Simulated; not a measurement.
# TiS, r2SCAN: a self-consistent calculation at fixed positions

Program: an electronic-structure code (development build), plane waves with its own PAW datasets. The cell is a known structure type with other elements put in, at an estimated volume. It was generated, and needn't be a real material.

## Input

Lengths are in Å, energies in eV and positions fractional. Keys for the starting density, mixing and convergence are left out.

```yaml
crystal:
  lattice:
    - [0.0, 2.9172015, 2.9172015]
    - [2.9172015, 0.0, 2.9172015]
    - [2.9172015, 2.9172015, 0.0]
  atoms:
    - { symbol: Ti, position: [0.0, 0.0, 0.0], spin: 2.0 }
    - { symbol: S, position: [0.25, 0.25, 0.25] }
kpoints:
  mp_grid: { grid: [5, 5, 5], shift: [0.0, 0.0, 0.0] }
magnetization:
  spin_polarized: true
scf:
  occupations: { method: fermi_dirac, width: 0.0165 }
hamiltonian:
  pseudopotentials: { kind: paw }
  xc: r2scan
basis:
  ecutwfc: 500
```

## Result

- Free energy: -3412.3190 eV per cell, -1706.1595 eV per atom (its zero depends on the PAW datasets)
- Energy extrapolated to zero smearing: -3412.3181 eV per cell
- Valence electrons: 18
- k-points at the start of the run: 10
- Spin: collinear
- Total spin moment of the cell: about 2.0 μB

Electrons near each atom are the smooth valence density's integral over a sphere (radii in Å: Ti 1.40, S 1.32). The spheres may overlap, only waves up to 11 Å⁻¹ are summed, and the values aren't ionic charges. The spin moments are the program's own, from other spheres that don't overlap.

| Atom | Electrons | Spin moment, μB |
|---|---|---|
| Ti 1 | 10.71 | 1.48 |
| S 2 | 5.44 | -0.05 |

Long-wave Fourier components of the smooth valence density, as the integral over the cell of the density times exp(-iG·r), in electrons:

| h k l | d, Å | Re | Im |
|---|---|---|---|
| 0 0 1 | 3.369 | 7.90 | -3.24 |
| 0 1 0 | 3.369 | 7.90 | -3.24 |
| 1 0 0 | 3.369 | 7.90 | -3.24 |
| 1 1 1 | 3.369 | 7.90 | 3.24 |
| 0 1 1 | 2.917 | 4.68 | 0.00 |
| 1 0 1 | 2.917 | 4.68 | 0.00 |
| 1 1 0 | 2.917 | 4.68 | 0.00 |
| 0 1 -1 | 2.063 | 6.01 | 0.00 |
| 1 0 -1 | 2.063 | 6.01 | 0.00 |
| 1 1 2 | 2.063 | 6.01 | 0.00 |
| 1 2 1 | 2.063 | 6.01 | 0.00 |
| 1 -1 0 | 2.063 | 6.01 | 0.00 |
| 2 1 1 | 2.063 | 6.01 | 0.00 |
| 0 1 2 | 1.759 | 4.09 | 0.27 |

This state isn't known to be the ground state.
